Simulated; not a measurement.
# Cu2Se2, PBE: a self-consistent calculation at fixed positions

Program: an electronic-structure code (development build), plane waves with its own PAW datasets. The cell is a known structure type with other elements put in, at an estimated volume. It was generated, and needn't be a real material.

## Input

Lengths are in Å, energies in eV and positions fractional. Keys for the starting density, mixing and convergence are left out.

```yaml
crystal:
  lattice:
    - [5.20789822, 2.60394911, 2.60394911]
    - [2.60394911, 5.20789822, 2.60394911]
    - [2.60394911, 2.60394911, 5.20789822]
  atoms:
    - { symbol: Cu, position: [0.0, 0.0, 0.0], spin: 1.0 }
    - { symbol: Cu, position: [0.5, 0.5, 0.5], spin: 1.0 }
    - { symbol: Se, position: [0.25, 0.25, 0.25] }
    - { symbol: Se, position: [0.75, 0.75, 0.75] }
kpoints:
  mp_grid: { grid: [6, 6, 6], shift: [0.0, 0.0, 0.0] }
magnetization:
  spin_polarized: true
scf:
  occupations: { method: fermi_dirac }
hamiltonian:
  pseudopotentials: { kind: paw }
  xc: pbe
basis:
  ecutwfc: 420
```

## Result

- Free energy: -24188.7302 eV per cell, -6047.1825 eV per atom (its zero depends on the PAW datasets)
- Energy extrapolated to zero smearing: -24188.6874 eV per cell
- Valence electrons: 70
- k-points at the start of the run: 32
- Spin: collinear, with every site's spin moment under 0.01 μB

Electrons near each atom are the smooth valence density's integral over a sphere (radii in Å: Cu 1.40, Se 1.40). The spheres may overlap, only waves up to 11 Å⁻¹ are summed, and the values aren't ionic charges.

| Atom | Electrons |
|---|---|
| Cu 1 | 18.40 |
| Cu 2 | 18.40 |
| Se 3 | 14.94 |
| Se 4 | 14.94 |

Long-wave Fourier components of the smooth valence density, as the integral over the cell of the density times exp(-iG·r), in electrons:

| h k l | d, Å | Re | Im |
|---|---|---|---|
| 0 1 1 | 3.007 | 7.34 | 0.00 |
| 1 0 1 | 3.007 | 7.34 | 0.00 |
| 1 1 0 | 3.007 | 7.34 | 0.00 |
| 2 2 2 | 3.007 | 7.33 | 0.00 |
| 2 1 1 | 2.604 | 46.7 | 0.00 |
| 1 1 2 | 2.604 | 46.7 | 0.00 |
| 1 2 1 | 2.604 | 46.7 | 0.00 |
| 1 0 -1 | 1.841 | 35.5 | 0.00 |
| 2 3 3 | 1.841 | 35.5 | 0.00 |
| 3 2 3 | 1.841 | 35.5 | 0.00 |
| 3 3 2 | 1.841 | 35.5 | 0.00 |
| 1 -1 0 | 1.841 | 35.5 | 0.00 |
| 0 1 -1 | 1.841 | 35.5 | 0.00 |
| 3 2 1 | 1.570 | 6.31 | 0.00 |

This state isn't known to be the ground state.
